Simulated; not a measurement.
# SeLi2, Hartree-Fock: a self-consistent calculation at fixed positions

Program: an electronic-structure code (development build), plane waves with its own PAW datasets. The cell matches entry 1011373 of the Crystallography Open Database, at 1.013 times its volume per atom.

## Input

Lengths are in Å, energies in eV and positions fractional. Keys for the starting density, mixing and convergence are left out.

```yaml
crystal:
  lattice:
    - [0.0, 3.015684, 3.015684]
    - [3.015684, 0.0, 3.015684]
    - [3.015684, 3.015684, 0.0]
  atoms:
    - { symbol: Se, position: [0.0, 0.0, 0.0] }
    - { symbol: Li, position: [0.25, 0.25, 0.25] }
    - { symbol: Li, position: [0.75, 0.75, 0.75] }
kpoints:
  mp_grid: { grid: [3, 3, 3], shift: [0, 0, 0] }
magnetization:
  spin_polarized: false
scf:
  occupations: { method: fermi_dirac }
hamiltonian:
  pseudopotentials: { kind: paw }
  xc: hf
basis:
  ecutwfc: 420
```

## Result

The hybrid ran on the mesh above. Its free energy and density were then corrected to a 5×5×5 mesh, by adding the change that a PBE run showed between the two meshes.

- Free energy: -5840.6163 eV per cell, -1946.8721 eV per atom (its zero depends on the PAW datasets)
- Valence electrons: 22
- k-points at the start of the run: 4
- Spin: not polarised

Electrons near each atom are the smooth valence density's integral over a sphere (radii in Å: Se 1.40, Li 1.40). The spheres may overlap, only waves up to 11 Å⁻¹ are summed, and the values aren't ionic charges.

| Atom | Electrons |
|---|---|
| Se 1 | 15.19 |
| Li 2 | 2.74 |
| Li 3 | 2.74 |

Long-wave Fourier components of the smooth valence density, as its integral over the cell times exp(-iG·r), in electrons:

| h k l | d, Å | Re | Im |
|---|---|---|---|
| 0 0 1 | 3.482 | 12.0 | 0.00 |
| 0 1 0 | 3.482 | 12.0 | 0.00 |
| 1 0 0 | 3.482 | 12.0 | 0.00 |
| 1 1 1 | 3.482 | 12.0 | 0.00 |
| 0 1 1 | 3.016 | 7.31 | 0.00 |
| 1 0 1 | 3.016 | 7.31 | 0.00 |
| 1 1 0 | 3.016 | 7.31 | 0.00 |
| 0 1 -1 | 2.132 | 11.3 | 0.00 |
| 1 0 -1 | 2.132 | 11.3 | 0.00 |
| 1 1 2 | 2.132 | 11.3 | 0.00 |
| 1 2 1 | 2.132 | 11.3 | 0.00 |
| 1 -1 0 | 2.132 | 11.3 | 0.00 |
| 2 1 1 | 2.132 | 11.3 | 0.00 |
| 0 1 2 | 1.819 | 6.92 | 0.00 |

This state isn't known to be the ground state.
